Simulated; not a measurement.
# In2Ag2Se4, PBE: a self-consistent calculation at fixed positions

Program: an electronic-structure code (development build), plane waves with its own PAW datasets. The cell is strained, with displaced atoms. It was generated, and needn't be a real material.

## Input

Lengths are in Å, energies in eV and positions fractional. Keys for the starting density, mixing and convergence are left out.

```yaml
crystal:
  lattice:
    - [-0.047256, 5.864363, 0.046086]
    - [5.89445, -0.047256, 0.099151]
    - [2.828598, 2.864397, -5.666319]
  atoms:
    - { symbol: In, position: [0.494849, 0.498401, 0.994675] }
    - { symbol: In, position: [0.279122, 0.78865, 0.473436] }
    - { symbol: Ag, position: [0.03382, 0.009693, 0.000698] }
    - { symbol: Ag, position: [0.736313, 0.247139, 0.518346] }
    - { symbol: Se, position: [0.382534, 0.371782, 0.756435] }
    - { symbol: Se, position: [0.636218, 0.128296, 0.259308] }
    - { symbol: Se, position: [0.872769, 0.879333, 0.739723] }
    - { symbol: Se, position: [0.102713, 0.618811, 0.272852] }
kpoints:
  mp_grid: { grid: [4, 4, 3], shift: [0.5, 0.5, 0.0] }
magnetization:
  spin_polarized: false
scf:
  occupations: { method: fermi_dirac, width: 0.0813 }
  lower_state_search: "off"
hamiltonian:
  pseudopotentials: { kind: paw }
  xc: pbe
basis:
  ecutwfc: 420
```

## Result

- Free energy: -48254.9192 eV per cell, -6031.8649 eV per atom (its zero depends on the PAW datasets)
- Energy extrapolated to zero smearing: -48254.9190 eV per cell
- Valence electrons: 128
- k-points at the start of the run: 24
- Spin: not polarised

Electrons near each atom are the smooth valence density's integral over a sphere (radii in Å: In 1.40, Ag 1.40, Se 1.40). The spheres may overlap, only waves up to 11 Å⁻¹ are summed, and the values aren't ionic charges.

| Atom | Electrons |
|---|---|
| In 1 | 11.63 |
| In 2 | 11.63 |
| Ag 3 | 18.21 |
| Ag 4 | 18.36 |
| Se 5 | 15.35 |
| Se 6 | 15.28 |
| Se 7 | 15.18 |
| Se 8 | 15.20 |

Long-wave Fourier components of the smooth valence density, as the integral over the cell of the density times exp(-iG·r), in electrons:

| h k l | d, Å | Re | Im |
|---|---|---|---|
| 0 0 1 | 5.736 | -2.94 | 0.59 |
| 0 1 0 | 5.314 | 8.64 | -8.40 |
| 1 0 0 | 5.255 | 3.69 | 5.01 |
| 1 0 1 | 5.187 | 4.74 | -13.0 |
| 0 1 1 | 5.171 | 6.39 | 3.52 |
| 1 -1 0 | 4.191 | -0.06 | -4.69 |
| 1 1 1 | 4.122 | -0.37 | -2.12 |
| 1 -1 1 | 3.404 | 45.5 | 46.4 |
| 1 1 0 | 3.404 | 42.2 | 41.5 |
| 1 -1 -1 | 3.364 | 45.6 | -46.8 |
| 1 1 2 | 3.294 | 38.8 | -51.0 |
| 0 1 -1 | 3.258 | 0.42 | 3.12 |
| 1 0 -1 | 3.227 | 7.44 | -6.65 |
| 1 0 2 | 3.180 | 9.94 | -0.84 |

This state isn't known to be the ground state.
